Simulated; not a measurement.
# Se6Al4, r2SCAN: a self-consistent calculation at fixed positions

Program: an electronic-structure code (development build), plane waves with its own PAW datasets. The cell is strained, with displaced atoms. It was generated, and needn't be a real material. It carries a charge of +1 e.

## Input

Lengths are in Å, energies in eV and positions fractional. Keys for the starting density, mixing and convergence are left out.

```yaml
crystal:
  lattice:
    - [-0.127869, 6.922022, 0.012134]
    - [6.086771, -3.57197, 0.01904]
    - [3.872448, -0.08314, -6.494517]
  atoms:
    - { symbol: Se, position: [0.74471, 0.316043, 0.019697] }
    - { symbol: Se, position: [0.59853, 0.340444, 0.500653] }
    - { symbol: Se, position: [0.084831, 0.991716, 0.026538] }
    - { symbol: Se, position: [0.919576, 0.020606, 0.524723] }
    - { symbol: Se, position: [0.413092, 0.65901, 0.997049] }
    - { symbol: Se, position: [0.251326, 0.655617, 0.512769] }
    - { symbol: Al, position: [0.440716, 0.031592, 0.877163] }
    - { symbol: Al, position: [0.617215, 0.065297, 0.389242] }
    - { symbol: Al, position: [0.131574, 0.410341, 0.873437] }
    - { symbol: Al, position: [0.271611, 0.408219, 0.373578] }
kpoints:
  mp_grid: { grid: [3, 4, 3], shift: [0.0, 0.5, 0.5] }
magnetization:
  spin_polarized: false
scf:
  occupations: { method: gaussian, width: 0.189 }
  lower_state_search: "off"
hamiltonian:
  pseudopotentials: { kind: paw }
  xc: r2scan
total_charge: 1
basis:
  ecutwfc: 500
```

## Result

- Free energy: -35043.8728 eV per cell, -3504.3873 eV per atom (its zero depends on the PAW datasets)
- Energy extrapolated to zero smearing: -35043.8377 eV per cell
- Valence electrons: 107
- k-points at the start of the run: 18
- Spin: not polarised

Electrons near each atom are the smooth valence density's integral over a sphere (radii in Å: Se 1.40, Al 1.40). The spheres may overlap, only waves up to 11 Å⁻¹ are summed, and the values aren't ionic charges.

| Atom | Electrons |
|---|---|
| Se 1 | 15.03 |
| Se 2 | 15.01 |
| Se 3 | 14.83 |
| Se 4 | 15.03 |
| Se 5 | 15.22 |
| Se 6 | 15.18 |
| Al 7 | 2.03 |
| Al 8 | 2.11 |
| Al 9 | 2.11 |
| Al 10 | 2.09 |

Long-wave Fourier components of the smooth valence density, as the integral over the cell of the density times exp(-iG·r), in electrons:

| h k l | d, Å | Re | Im |
|---|---|---|---|
| 0 0 1 | 6.511 | -0.23 | -0.35 |
| 1 -1 0 | 5.836 | -3.84 | 5.10 |
| 0 1 1 | 5.709 | -0.31 | 1.95 |
| 1 0 0 | 5.677 | -1.46 | -1.82 |
| 0 1 0 | 5.184 | -0.34 | -4.92 |
| 1 -1 -1 | 5.148 | 3.15 | -2.12 |
| 1 0 1 | 5.017 | 1.06 | -1.90 |
| 1 -1 1 | 3.830 | -3.30 | -1.97 |
| 1 0 -1 | 3.793 | -1.81 | -1.56 |
| 0 1 2 | 3.744 | -1.93 | -7.26 |
| 1 -2 -1 | 3.528 | 1.89 | -40.8 |
| 2 -1 0 | 3.459 | 37.4 | -1.65 |
| 1 1 1 | 3.416 | -2.14 | -31.8 |
| 0 1 -1 | 3.316 | 3.77 | 1.87 |

This state isn't known to be the ground state.
